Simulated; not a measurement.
# Tm2N2, r2SCAN: a self-consistent calculation at fixed positions

Program: an electronic-structure code (development build), plane waves with its own PAW datasets. The cell is a known structure type with other elements put in, at an estimated volume. It was generated, and needn't be a real material.

## Input

Lengths are in Å, energies in eV and positions fractional. Keys for the starting density, mixing and convergence are left out.

```yaml
crystal:
  lattice:
    - [2.435258, 4.870516, 2.435258]
    - [2.435258, 0.0, 2.435258]
    - [-2.435258, 0.0, 2.435258]
  atoms:
    - { symbol: Tm, position: [0.0, 0.0, 0.0], spin: 2.0 }
    - { symbol: Tm, position: [0.5, 0.0, 0.5], spin: -2.0 }
    - { symbol: "N", position: [0.0, 0.5, 0.5] }
    - { symbol: "N", position: [0.5, 0.5, 0.0] }
kpoints:
  mp_grid: { grid: [4, 6, 5], shift: [0.5, 0.5, 0.0] }
magnetization:
  spin_polarized: true
scf:
  occupations: { method: cold, width: 0.0383 }
hamiltonian:
  pseudopotentials: { kind: paw }
  xc: r2scan
basis:
  ecutwfc: 500
```

## Result

- Free energy: -26622.7191 eV per cell, -6655.6798 eV per atom (its zero depends on the PAW datasets)
- Energy extrapolated to zero smearing: -26622.7191 eV per cell
- Valence electrons: 56
- k-points at the start of the run: 60 (the crystal's symmetry wasn't imposed)
- Spin: collinear
- Total spin moment of the cell: about 0.0 μB

Electrons near each atom are the smooth valence density's integral over a sphere (radii in Å: Tm 1.40, N 1.02). The spheres may overlap, only waves up to 11 Å⁻¹ are summed, and the values aren't ionic charges. The spin moments are the program's own, from other spheres that don't overlap.

| Atom | Electrons | Spin moment, μB |
|---|---|---|
| Tm 1 | 20.83 | 1.92 |
| Tm 2 | 20.83 | -1.92 |
| N 3 | 4.83 | 0.01 |
| N 4 | 4.83 | -0.01 |

Long-wave Fourier components of the smooth valence density, as its integral over the cell times exp(-iG·r), in electrons:

| h k l | d, Å | Re | Im |
|---|---|---|---|
| 0 1 0 | 2.812 | 23.4 | 0.00 |
| 1 0 1 | 2.812 | 23.4 | 0.00 |
| 1 0 -1 | 2.812 | 23.4 | 0.00 |
| 2 1 0 | 2.812 | 23.4 | 0.00 |
| 1 1 1 | 2.435 | 32.9 | 0.00 |
| 1 1 -1 | 2.435 | 32.9 | 0.00 |
| 2 0 0 | 2.435 | 32.9 | 0.00 |
| 0 0 2 | 1.722 | 22.3 | 0.00 |
| 1 -1 1 | 1.722 | 22.3 | 0.00 |
| 1 -1 -1 | 1.722 | 22.3 | 0.00 |
| 2 2 0 | 1.722 | 22.3 | 0.00 |
| 3 1 1 | 1.722 | 22.3 | 0.00 |
| 3 1 -1 | 1.722 | 22.3 | 0.00 |
| 1 1 2 | 1.540 | -0.04 | 0.00 |

This state isn't known to be the ground state. An open f shell has many self-consistent states, and a run often ends in a higher one.
